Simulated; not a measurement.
# Gd4Rb2Cu2S8, r2SCAN: a self-consistent calculation at fixed positions

Program: an electronic-structure code (development build), plane waves with its own PAW datasets. The cell is disordered. It was generated, and needn't be a real material.

## Input

Lengths are in Å, energies in eV and positions fractional. Keys for the starting density, mixing and convergence are left out.

```yaml
crystal:
  lattice:
    - [5.91669, -1.240293, 0.270731]
    - [1.194906, 8.903233, 0.894379]
    - [0.516122, -0.760366, 7.349091]
  atoms:
    - { symbol: Gd, position: [0.594272, 0.162731, 0.112527] }
    - { symbol: Gd, position: [0.756378, 0.473502, 0.838443] }
    - { symbol: Gd, position: [0.972375, 0.889952, 0.063054] }
    - { symbol: Gd, position: [0.438383, 0.825581, 0.327746] }
    - { symbol: Rb, position: [0.506175, 0.823785, 0.806656] }
    - { symbol: Rb, position: [0.300969, 0.476524, 0.566628] }
    - { symbol: Cu, position: [0.825014, 0.266993, 0.508765] }
    - { symbol: Cu, position: [0.164243, 0.12235, 0.630816] }
    - { symbol: S, position: [0.871665, 0.952782, 0.511288] }
    - { symbol: S, position: [0.278067, 0.391829, 0.172373] }
    - { symbol: S, position: [0.821626, 0.645667, 0.317441] }
    - { symbol: S, position: [0.086324, 0.158333, 0.258022] }
    - { symbol: S, position: [0.956884, 0.712305, 0.591039] }
    - { symbol: S, position: [0.180684, 0.565335, 0.963855] }
    - { symbol: S, position: [0.88925, 0.407631, 0.208581] }
    - { symbol: S, position: [0.272459, 0.269907, 0.895287] }
kpoints:
  mp_grid: { grid: [3, 2, 3], shift: [0.0, 0.5, 0.5] }
magnetization:
  spin_polarized: false
scf:
  occupations: { method: gaussian, width: 0.1414 }
  lower_state_search: standard
hamiltonian:
  pseudopotentials: { kind: paw }
  xc: r2scan
basis:
  ecutwfc: 500
```

## Result

- Free energy: -64420.4937 eV per cell, -4026.2809 eV per atom (its zero depends on the PAW datasets)
- Energy extrapolated to zero smearing: -64420.4298 eV per cell
- Valence electrons: 176
- k-points at the start of the run: 9
- Spin: not polarised

Electrons near each atom are the smooth valence density's integral over a sphere (radii in Å: Gd 1.40, Rb 1.40, Cu 1.40, S 1.32). The spheres may overlap, only waves up to 11 Å⁻¹ are summed, and the values aren't ionic charges.

| Atom | Electrons |
|---|---|
| Gd 1 | 15.85 |
| Gd 2 | 15.81 |
| Gd 3 | 15.84 |
| Gd 4 | 15.81 |
| Rb 5 | 7.54 |
| Rb 6 | 7.55 |
| Cu 7 | 18.28 |
| Cu 8 | 18.21 |
| S 9 | 5.22 |
| S 10 | 5.43 |
| S 11 | 5.32 |
| S 12 | 5.31 |
| S 13 | 5.34 |
| S 14 | 5.35 |
| S 15 | 5.36 |
| S 16 | 5.32 |

Long-wave Fourier components of the smooth valence density, as its integral over the cell times exp(-iG·r), in electrons:

| h k l | d, Å | Re | Im |
|---|---|---|---|
| 0 1 0 | 9.005 | 8.57 | -19.7 |
| 0 0 1 | 7.339 | -5.68 | -4.67 |
| 1 0 0 | 5.982 | 15.3 | 10.4 |
| 0 1 1 | 5.733 | 4.13 | -3.74 |
| 0 1 -1 | 5.646 | -11.8 | 23.1 |
| 1 -1 0 | 5.152 | -3.38 | -3.47 |
| 1 0 1 | 4.976 | -4.89 | 13.0 |
| 1 1 0 | 4.830 | 6.49 | -20.4 |
| 0 2 0 | 4.503 | -14.1 | 8.62 |
| 1 -1 1 | 4.446 | 12.2 | -3.28 |
| 1 0 -1 | 4.359 | -13.9 | -4.86 |
| 1 1 1 | 4.270 | 11.2 | 28.3 |
| 1 -1 -1 | 4.019 | -7.67 | -37.2 |
| 0 2 1 | 3.865 | 28.1 | 24.2 |

This state isn't known to be the ground state.
